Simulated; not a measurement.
# Sc3Ag3In3, a composed functional: a self-consistent calculation at fixed positions

Program: an electronic-structure code (development build), plane waves with its own PAW datasets. The cell is a known structure type with other elements put in, at an estimated volume, with no exact symmetry. It was generated, and needn't be a real material.

## Input

Lengths are in Å, energies in eV and positions fractional. Keys for the starting density, mixing and convergence are left out.

```yaml
crystal:
  lattice:
    - [3.4360179, 6.05866268, 0.0689]
    - [-3.52591856, 6.11056685, -0.08100725]
    - [0.09184472, -0.00428312, 4.32643534]
  atoms:
    - { symbol: Sc, position: [0.536844, 0.44256, 0.479393] }
    - { symbol: Sc, position: [0.425495, 0.990666, 0.48027] }
    - { symbol: Sc, position: [0.991964, 0.592576, 0.461577] }
    - { symbol: Ag, position: [0.283519, 0.746238, 0.98832] }
    - { symbol: Ag, position: [0.743895, 0.01429, 0.044184] }
    - { symbol: Ag, position: [0.999914, 0.244606, 0.965164] }
    - { symbol: In, position: [0.648857, 0.691664, 0.970486] }
    - { symbol: In, position: [0.311154, 0.361628, 0.968215] }
    - { symbol: In, position: [0.982038, 0.947935, 0.528479] }
kpoints:
  mp_grid: { grid: [3, 3, 4], shift: [0.5, 0.0, 0.0] }
magnetization:
  spin_polarized: false
scf:
  occupations: { method: fermi_dirac }
  lower_state_search: "off"
hamiltonian:
  pseudopotentials: { kind: paw }
  xc: { exchange: rpbe, correlation: none }
basis:
  ecutwfc: 420
```

## Result

- Free energy: -45539.7017 eV per cell, -5059.9669 eV per atom (its zero depends on the PAW datasets)
- Energy extrapolated to zero smearing: -45539.5906 eV per cell
- Valence electrons: 129
- k-points at the start of the run: 19
- Spin: not polarised

Electrons near each atom are the smooth valence density's integral over a sphere (radii in Å: Sc 1.40, Ag 1.40, In 1.40). The spheres may overlap, only waves up to 11 Å⁻¹ are summed, and the values aren't ionic charges.

| Atom | Electrons |
|---|---|
| Sc 1 | 9.47 |
| Sc 2 | 9.45 |
| Sc 3 | 9.62 |
| Ag 4 | 18.40 |
| Ag 5 | 18.29 |
| Ag 6 | 18.12 |
| In 7 | 11.89 |
| In 8 | 11.80 |
| In 9 | 11.78 |

Long-wave Fourier components of the smooth valence density, as its integral over the cell times exp(-iG·r), in electrons:

| h k l | d, Å | Re | Im |
|---|---|---|---|
| 1 1 0 | 6.084 | 10.2 | 3.30 |
| 0 1 0 | 6.078 | 9.24 | 6.34 |
| 1 0 0 | 6.001 | 5.00 | -1.33 |
| 0 0 1 | 4.324 | 30.9 | 1.72 |
| 0 1 -1 | 3.588 | 0.71 | -1.45 |
| 1 0 1 | 3.570 | 4.76 | 1.97 |
| 1 1 -1 | 3.527 | -2.97 | -9.00 |
| 1 2 0 | 3.527 | 4.33 | 15.4 |
| 1 1 1 | 3.522 | 10.6 | -5.02 |
| 2 1 0 | 3.482 | -3.89 | -10.8 |
| 1 -1 0 | 3.478 | 3.64 | 23.2 |
| 0 1 1 | 3.461 | 4.09 | -6.46 |
| 1 0 -1 | 3.449 | -4.91 | -3.77 |
| 2 2 0 | 3.042 | -3.97 | 3.91 |

This state isn't known to be the ground state.
